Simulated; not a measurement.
# LuSi2Ru2, a composed functional: a self-consistent calculation at fixed positions

Program: an electronic-structure code (development build), plane waves with its own PAW datasets. The cell matches entry 1538190 of the Crystallography Open Database, at 0.988 times its volume per atom.

## Input

Lengths are in Å, energies in eV and positions fractional. Keys for the starting density, mixing and convergence are left out.

```yaml
crystal:
  lattice:
    - [-2.05972293, 2.05972293, 4.68994485]
    - [2.05972293, -2.05972293, 4.68994485]
    - [2.05972293, 2.05972293, -4.68994485]
  atoms:
    - { symbol: Lu, position: [0.0, 0.0, 0.0], spin: 0.0 }
    - { symbol: Si, position: [0.378, 0.378, 0.0], spin: 0.0 }
    - { symbol: Si, position: [0.622, 0.622, 0.0], spin: 0.0 }
    - { symbol: Ru, position: [0.75, 0.25, 0.5], spin: 2.0 }
    - { symbol: Ru, position: [0.25, 0.75, 0.5], spin: 2.0 }
kpoints:
  mp_grid: { grid: [3, 3, 4], shift: [0, 0, 0] }
magnetization:
  spin_polarized: true
scf:
  occupations: { method: gaussian, width: 0.1045 }
hamiltonian:
  pseudopotentials: { kind: paw }
  xc:
    exchange: pbe
    correlation: pbe
    exx: { coeff: 0.143, omega: 0.284 }
basis:
  ecutwfc: 420
```

## Result

The hybrid ran on the mesh above. Its free energy and density were then corrected to a 5×5×6 mesh, by adding the change that a PBE run showed between the two meshes.

- Free energy: -27768.2630 eV per cell, -5553.6526 eV per atom (its zero depends on the PAW datasets)
- Valence electrons: 65
- k-points at the start of the run: 14
- Spin: collinear, with every site's spin moment under 0.01 μB

Electrons near each atom are the smooth valence density's integral over a sphere (radii in Å: Lu 1.40, Si 1.40, Ru 1.40). The spheres may overlap, only waves up to 11 Å⁻¹ are summed, and the values aren't ionic charges.

| Atom | Electrons |
|---|---|
| Lu 1 | 22.81 |
| Si 2 | 4.10 |
| Si 3 | 4.10 |
| Ru 4 | 15.53 |
| Ru 5 | 15.53 |

Long-wave Fourier components of the smooth valence density, as its integral over the cell times exp(-iG·r), in electrons:

| h k l | d, Å | Re | Im |
|---|---|---|---|
| 1 1 -1 | 4.690 | -4.82 | 0.00 |
| 0 1 0 | 3.772 | 16.7 | 0.00 |
| 0 1 -1 | 3.772 | 16.7 | 0.00 |
| 1 0 0 | 3.772 | 16.7 | 0.00 |
| 1 0 -1 | 3.772 | 16.7 | 0.00 |
| 1 -1 0 | 2.913 | 0.02 | 0.00 |
| 1 2 -2 | 2.490 | 15.9 | 0.00 |
| 1 2 -1 | 2.490 | 15.9 | 0.00 |
| 2 1 -2 | 2.490 | 15.9 | 0.00 |
| 2 1 -1 | 2.490 | 15.9 | 0.00 |
| 0 2 -1 | 2.474 | 30.8 | 0.00 |
| 1 1 0 | 2.474 | 30.8 | 0.00 |
| 1 1 -2 | 2.474 | 30.8 | 0.00 |
| 2 0 -1 | 2.474 | 30.8 | 0.00 |

This state isn't known to be the ground state.
